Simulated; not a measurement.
# Mo4I2La4, a composed functional: a self-consistent calculation at fixed positions

Program: an electronic-structure code (development build), plane waves with its own PAW datasets. The cell is a known structure type with other elements put in, at an estimated volume. It was generated, and needn't be a real material.

## Input

Lengths are in Å, energies in eV and positions fractional. Keys for the starting density, mixing and convergence are left out.

```yaml
crystal:
  lattice:
    - [4.382845, 0.0, 0.0]
    - [-2.191423, 3.795656, 0.0]
    - [0.0, 0.0, 17.649479]
  atoms:
    - { symbol: Mo, position: [0.6667, 0.3333, 0.006] }
    - { symbol: Mo, position: [0.3334, 0.6667, 0.506] }
    - { symbol: Mo, position: [0.6667, 0.3333, 0.494] }
    - { symbol: Mo, position: [0.3333, 0.6666, 0.994] }
    - { symbol: I, position: [0.3333, 0.6667, 0.25] }
    - { symbol: I, position: [0.6666, 0.3333, 0.75] }
    - { symbol: La, position: [0.0, 0.0, 0.11982] }
    - { symbol: La, position: [0.0, 0.0, 0.61982] }
    - { symbol: La, position: [0.0, 0.0, 0.38018] }
    - { symbol: La, position: [0.0, 0.0, 0.88018] }
kpoints:
  mp_grid: { grid: [3, 3, 1], shift: [0, 0, 0] }
magnetization:
  spin_polarized: false
scf:
  occupations: { method: fermi_dirac }
hamiltonian:
  pseudopotentials: { kind: paw }
  xc:
    exchange: hjs_pbesol
    correlation: pbesol
    exx: { coeff: 0.297, omega: 0.214 }
basis:
  ecutwfc: 420
```

## Result

The hybrid ran on the mesh above. Its free energy and density were then corrected to a 5×5×1 mesh, by adding the change that a PBEsol run showed between the two meshes.

- Free energy: -59383.6110 eV per cell, -5938.3611 eV per atom (its zero depends on the PAW datasets)
- Valence electrons: 134
- k-points at the start of the run: 5
- Spin: not polarised

Electrons near each atom are the smooth valence density's integral over a sphere (radii in Å: Mo 1.40, I 1.40, La 1.40). The spheres may overlap, only waves up to 11 Å⁻¹ are summed, and the values aren't ionic charges.

| Atom | Electrons |
|---|---|
| Mo 1 | 12.81 |
| Mo 2 | 12.81 |
| Mo 3 | 12.81 |
| Mo 4 | 12.81 |
| I 5 | 15.16 |
| I 6 | 15.16 |
| La 7 | 8.14 |
| La 8 | 8.14 |
| La 9 | 8.14 |
| La 10 | 8.14 |

Long-wave Fourier components of the smooth valence density, as its integral over the cell times exp(-iG·r), in electrons:

| h k l | d, Å | Re | Im |
|---|---|---|---|
| 0 0 2 | 8.825 | 23.0 | 0.00 |
| 0 0 4 | 4.412 | 41.2 | 0.00 |
| 0 1 0 | 3.796 | -9.10 | 0.00 |
| 1 -1 0 | 3.796 | -9.11 | 0.00 |
| 1 0 0 | 3.796 | -9.11 | 0.00 |
| 0 1 1 | 3.711 | 19.3 | 0.00 |
| 0 1 -1 | 3.711 | -19.3 | 0.00 |
| 1 -1 1 | 3.711 | 19.3 | 0.01 |
| 1 -1 -1 | 3.711 | -19.3 | -0.01 |
| 1 0 1 | 3.711 | -19.3 | -0.01 |
| 1 0 -1 | 3.711 | 19.3 | 0.00 |
| 0 1 2 | 3.487 | -5.02 | 0.00 |
| 0 1 -2 | 3.487 | -5.02 | 0.00 |
| 1 -1 2 | 3.487 | -5.02 | 0.01 |

This state isn't known to be the ground state.
